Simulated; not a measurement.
# Ga12Fe4, a composed functional: a self-consistent calculation at fixed positions

Program: an electronic-structure code (development build), plane waves with its own PAW datasets. The cell is a slab in vacuum. It was generated, and needn't be a real material.

## Input

Lengths are in Å, energies in eV and positions fractional. Keys for the starting density, mixing and convergence are left out.

```yaml
crystal:
  lattice:
    - [6.494763, 0.0, 0.0]
    - [-0.191464, -6.401173, 0.0]
    - [0.0, 0.0, 22.2803054]
  atoms:
    - { symbol: Ga, position: [0.509537, 0.018615, 0.54190594] }
    - { symbol: Ga, position: [0.493174, 0.019633, 0.40324185] }
    - { symbol: Ga, position: [0.979413, 0.55118, 0.39910251] }
    - { symbol: Ga, position: [0.979847, 0.509461, 0.55012186] }
    - { symbol: Fe, position: [0.39102, 0.370123, 0.54481469] }
    - { symbol: Fe, position: [0.827411, 0.104435, 0.39317295] }
    - { symbol: Fe, position: [0.630803, 0.65372, 0.54374623] }
    - { symbol: Fe, position: [0.185295, 0.859893, 0.38150285] }
    - { symbol: Ga, position: [0.175025, 0.131205, 0.61758635] }
    - { symbol: Ga, position: [0.646917, 0.348449, 0.46986577] }
    - { symbol: Ga, position: [0.859987, 0.841284, 0.61849715] }
    - { symbol: Ga, position: [0.347828, 0.675718, 0.45603335] }
    - { symbol: Ga, position: [0.336847, 0.633534, 0.61777688] }
    - { symbol: Ga, position: [0.861484, 0.791512, 0.46894151] }
    - { symbol: Ga, position: [0.639486, 0.355487, 0.61742047] }
    - { symbol: Ga, position: [0.157666, 0.176864, 0.47452589] }
kpoints:
  mp_grid: { grid: [3, 3, 1], shift: [0.0, 0.0, 0.0] }
magnetization:
  spin_polarized: false
scf:
  occupations: { method: gaussian, width: 0.0957 }
  lower_state_search: "off"
hamiltonian:
  pseudopotentials: { kind: paw }
  xc: { exchange: r2scan, correlation: pbe }
efield:
  axis: 3
  dipole_correction: true
basis:
  ecutwfc: 500
```

## Result

- Free energy: -63403.3145 eV per cell, -3962.7072 eV per atom (its zero depends on the PAW datasets)
- Energy extrapolated to zero smearing: -63403.2840 eV per cell
- Valence electrons: 220
- k-points at the start of the run: 5
- Spin: not polarised

Electrons near each atom are the smooth valence density's integral over a sphere (radii in Å: Ga 1.40, Fe 1.40). The spheres may overlap, only waves up to 11 Å⁻¹ are summed, and the values aren't ionic charges.

| Atom | Electrons |
|---|---|
| Ga 1 | 12.00 |
| Ga 2 | 12.24 |
| Ga 3 | 11.95 |
| Ga 4 | 11.93 |
| Fe 5 | 16.13 |
| Fe 6 | 15.39 |
| Fe 7 | 16.07 |
| Fe 8 | 15.53 |
| Ga 9 | 11.69 |
| Ga 10 | 12.05 |
| Ga 11 | 11.73 |
| Ga 12 | 11.97 |
| Ga 13 | 11.92 |
| Ga 14 | 12.11 |
| Ga 15 | 12.00 |
| Ga 16 | 11.81 |

Long-wave Fourier components of the smooth valence density, as its integral over the cell times exp(-iG·r), in electrons:

| h k l | d, Å | Re | Im |
|---|---|---|---|
| 0 0 1 | 22.280 | -189 | 4.70 |
| 0 0 2 | 11.140 | 111 | -5.75 |
| 0 0 3 | 7.427 | -23.0 | 2.81 |
| 1 0 0 | 6.492 | -9.74 | 0.73 |
| 0 1 0 | 6.401 | -1.72 | 7.84 |
| 1 0 1 | 6.233 | 11.3 | -15.4 |
| 1 0 -1 | 6.233 | 12.4 | 11.6 |
| 0 1 1 | 6.152 | 9.65 | -24.1 |
| 0 1 -1 | 6.152 | 0.94 | 12.6 |
| 1 0 2 | 5.609 | -16.0 | 26.4 |
| 1 0 -2 | 5.609 | -17.1 | -17.6 |
| 0 0 4 | 5.570 | -37.7 | 0.87 |
| 0 1 2 | 5.550 | -20.3 | 29.9 |
| 0 1 -2 | 5.550 | -7.22 | -28.7 |

This state isn't known to be the ground state.
